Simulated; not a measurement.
# SeO2Gd2, r2SCAN: a self-consistent calculation at fixed positions

Program: an electronic-structure code (development build), plane waves with its own PAW datasets. The cell is strained, with displaced atoms. It was generated, and needn't be a real material.

## Input

Lengths are in Å, energies in eV and positions fractional. Keys for the starting density, mixing and convergence are left out.

```yaml
crystal:
  lattice:
    - [3.889014, -0.003251, -0.006861]
    - [-1.947322, 3.370215, 0.002459]
    - [-0.012141, -0.001985, 6.863624]
  atoms:
    - { symbol: Se, position: [0.973579, 0.996872, 0.011678] }
    - { symbol: O, position: [0.34422, 0.639219, 0.638102] }
    - { symbol: O, position: [0.686695, 0.331292, 0.38219] }
    - { symbol: Gd, position: [0.34196, 0.660907, 0.291035] }
    - { symbol: Gd, position: [0.648454, 0.351379, 0.701018] }
kpoints:
  mp_grid: { grid: [5, 5, 3], shift: [0.0, 0.5, 0.5] }
magnetization:
  spin_polarized: false
scf:
  occupations: { method: fermi_dirac }
  lower_state_search: standard
hamiltonian:
  pseudopotentials: { kind: paw }
  xc: r2scan
basis:
  ecutwfc: 500
```

## Result

- Free energy: -25301.4967 eV per cell, -5060.2993 eV per atom (its zero depends on the PAW datasets)
- Energy extrapolated to zero smearing: -25301.3069 eV per cell
- Valence electrons: 64
- k-points at the start of the run: 38
- Spin: not polarised

Electrons near each atom are the smooth valence density's integral over a sphere (radii in Å: Se 1.40, O 0.95, Gd 1.40). The spheres may overlap, only waves up to 11 Å⁻¹ are summed, and the values aren't ionic charges.

| Atom | Electrons |
|---|---|
| Se 1 | 15.15 |
| O 2 | 5.75 |
| O 3 | 5.74 |
| Gd 4 | 15.84 |
| Gd 5 | 16.00 |

Long-wave Fourier components of the smooth valence density, as its integral over the cell times exp(-iG·r), in electrons:

| h k l | d, Å | Re | Im |
|---|---|---|---|
| 0 0 1 | 6.864 | -1.98 | -0.79 |
| 0 0 2 | 3.432 | -8.23 | -2.69 |
| 1 -1 0 | 3.371 | -0.96 | 2.03 |
| 0 1 0 | 3.369 | -6.77 | 0.20 |
| 1 0 0 | 3.366 | -6.20 | 2.03 |
| 1 -1 -1 | 3.029 | 2.70 | 0.54 |
| 1 0 -1 | 3.026 | 28.0 | 2.81 |
| 0 1 -1 | 3.025 | 6.56 | 3.32 |
| 0 1 1 | 3.023 | 29.3 | -0.91 |
| 1 -1 1 | 3.022 | 29.1 | 3.48 |
| 1 0 1 | 3.018 | 6.51 | -1.15 |
| 1 -1 -2 | 2.408 | 15.7 | 3.35 |
| 1 0 -2 | 2.407 | 16.3 | 3.04 |
| 0 1 -2 | 2.405 | 18.5 | -1.15 |

This state isn't known to be the ground state.
